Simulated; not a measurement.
# Y2Ag2Se8, PBE: a self-consistent calculation at fixed positions

Program: an electronic-structure code (development build), plane waves with its own PAW datasets. The cell is a known structure type with other elements put in, then strained and with its atoms displaced. It was generated, and needn't be a real material.

## Input

Lengths are in Å, energies in eV and positions fractional. Keys for the starting density, mixing and convergence are left out.

```yaml
crystal:
  lattice:
    - [-4.313131, 4.432237, 3.818714]
    - [4.435077, -4.582967, 4.12742]
    - [4.308699, 4.578534, -3.989361]
  atoms:
    - { symbol: "Y", position: [0.890182, 0.134544, 0.754301] }
    - { symbol: "Y", position: [0.115816, 0.869438, 0.231554] }
    - { symbol: Ag, position: [0.63205, 0.375345, 0.270447] }
    - { symbol: Ag, position: [0.370453, 0.633228, 0.734571] }
    - { symbol: Se, position: [0.650763, 0.196499, 0.441327] }
    - { symbol: Se, position: [0.200987, 0.292349, 0.559124] }
    - { symbol: Se, position: [0.254549, 0.193105, 0.043528] }
    - { symbol: Se, position: [0.1855, 0.6485, 0.94394] }
    - { symbol: Se, position: [0.357549, 0.785876, 0.550508] }
    - { symbol: Se, position: [0.79096, 0.359995, 0.060849] }
    - { symbol: Se, position: [0.70908, 0.760375, 0.889378] }
    - { symbol: Se, position: [0.776392, 0.722393, 0.430121] }
kpoints:
  mp_grid: { grid: [3, 3, 3], shift: [0.0, 0.5, 0.5] }
magnetization:
  spin_polarized: false
scf:
  occupations: { method: fermi_dirac }
  lower_state_search: "off"
hamiltonian:
  pseudopotentials: { kind: paw }
  xc: pbe
basis:
  ecutwfc: 420
```

## Result

- Free energy: -66626.6599 eV per cell, -5552.2217 eV per atom (its zero depends on the PAW datasets)
- Energy extrapolated to zero smearing: -66626.4876 eV per cell
- Valence electrons: 188
- k-points at the start of the run: 14
- Spin: not polarised

Electrons near each atom are the smooth valence density's integral over a sphere (radii in Å: Y 1.40, Ag 1.40, Se 1.40). The spheres may overlap, only waves up to 11 Å⁻¹ are summed, and the values aren't ionic charges.

| Atom | Electrons |
|---|---|
| Y 1 | 8.84 |
| Y 2 | 8.83 |
| Ag 3 | 19.12 |
| Ag 4 | 19.51 |
| Se 5 | 15.20 |
| Se 6 | 15.44 |
| Se 7 | 15.10 |
| Se 8 | 15.17 |
| Se 9 | 15.35 |
| Se 10 | 15.21 |
| Se 11 | 15.46 |
| Se 12 | 15.29 |

Long-wave Fourier components of the smooth valence density, as its integral over the cell times exp(-iG·r), in electrons:

| h k l | d, Å | Re | Im |
|---|---|---|---|
| 1 -1 0 | 6.273 | -2.78 | 1.56 |
| 0 0 1 | 6.272 | -4.26 | 3.46 |
| 0 1 -1 | 6.071 | 21.3 | -0.28 |
| 0 1 0 | 5.970 | -21.6 | 2.52 |
| 1 0 0 | 5.846 | -15.1 | 1.08 |
| 1 0 -1 | 5.788 | -9.70 | -3.14 |
| 1 -1 1 | 4.503 | -60.1 | -4.86 |
| 1 -1 -1 | 4.370 | 59.1 | -12.5 |
| 1 1 -1 | 3.970 | -2.72 | 0.00 |
| 1 -2 1 | 3.645 | 37.8 | 4.70 |
| 0 1 -2 | 3.602 | 31.6 | -6.52 |
| 1 -2 0 | 3.588 | 32.3 | -1.45 |
| 1 0 1 | 3.547 | 41.1 | -3.92 |
| 0 1 1 | 3.539 | -34.5 | -1.52 |

This state isn't known to be the ground state.
